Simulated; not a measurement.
# Cs2InNaF5Cl, r2SCAN: a self-consistent calculation at fixed positions

Program: an electronic-structure code (development build), plane waves with its own PAW datasets. The cell is a crystal's, with a point defect. It was generated, and needn't be a real material.

## Input

Lengths are in Å, energies in eV and positions fractional. Keys for the starting density, mixing and convergence are left out.

```yaml
crystal:
  lattice:
    - [-0.052781, 4.456847, 4.406865]
    - [4.268026, 0.027511, 4.326573]
    - [4.368173, 4.476702, -0.072636]
  atoms:
    - { symbol: Cs, position: [0.260752, 0.248349, 0.23013] }
    - { symbol: Cs, position: [0.760355, 0.74005, 0.734799] }
    - { symbol: In, position: [0.990379, 0.002508, 0.007009] }
    - { symbol: Na, position: [0.501665, 0.494159, 0.49777] }
    - { symbol: F, position: [0.772984, 0.231058, 0.215118] }
    - { symbol: F, position: [0.229412, 0.773763, 0.222414] }
    - { symbol: F, position: [0.222324, 0.772097, 0.776261] }
    - { symbol: F, position: [0.784298, 0.223593, 0.761153] }
    - { symbol: Cl, position: [0.2265, 0.233517, 0.767816] }
    - { symbol: F, position: [0.762926, 0.773691, 0.22128] }
kpoints:
  mp_grid: { grid: [4, 4, 4], shift: [0.5, 0.0, 0.0] }
magnetization:
  spin_polarized: false
scf:
  occupations: { method: fermi_dirac }
  lower_state_search: "off"
hamiltonian:
  pseudopotentials: { kind: paw }
  xc: r2scan
basis:
  ecutwfc: 500
```

## Result

- Free energy: -23615.3917 eV per cell, -2361.5392 eV per atom (its zero depends on the PAW datasets)
- Energy extrapolated to zero smearing: -23615.3917 eV per cell
- Valence electrons: 82
- k-points at the start of the run: 32
- Spin: not polarised

Electrons near each atom are the smooth valence density's integral over a sphere (radii in Å: Cs 1.40, In 1.40, Na 1.40, F 0.96, Cl 1.28). The spheres may overlap, only waves up to 11 Å⁻¹ are summed, and the values aren't ionic charges.

| Atom | Electrons |
|---|---|
| Cs 1 | 6.74 |
| Cs 2 | 6.74 |
| In 3 | 12.52 |
| Na 4 | 8.39 |
| F 5 | 6.81 |
| F 6 | 6.77 |
| F 7 | 6.77 |
| F 8 | 6.77 |
| Cl 9 | 6.64 |
| F 10 | 6.77 |

Long-wave Fourier components of the smooth valence density, as its integral over the cell times exp(-iG·r), in electrons:

| h k l | d, Å | Re | Im |
|---|---|---|---|
| 0 0 1 | 5.155 | 8.52 | -1.21 |
| 1 0 0 | 5.124 | 8.09 | 1.58 |
| 1 1 1 | 5.041 | 7.53 | 0.83 |
| 0 1 0 | 4.999 | 7.35 | 0.50 |
| 1 0 1 | 4.453 | 18.7 | 0.97 |
| 1 1 0 | 4.401 | 21.0 | 0.69 |
| 0 1 1 | 4.342 | 18.9 | -0.96 |
| 1 0 -1 | 3.147 | 12.4 | -1.01 |
| 2 1 1 | 3.133 | 12.3 | 1.20 |
| 0 1 -1 | 3.127 | 12.3 | 0.92 |
| 1 1 2 | 3.126 | 8.71 | 0.72 |
| 1 -1 0 | 3.092 | 8.60 | 0.45 |
| 1 2 1 | 3.038 | 11.8 | 1.34 |
| 1 0 2 | 2.692 | 0.18 | -2.40 |

This state isn't known to be the ground state.
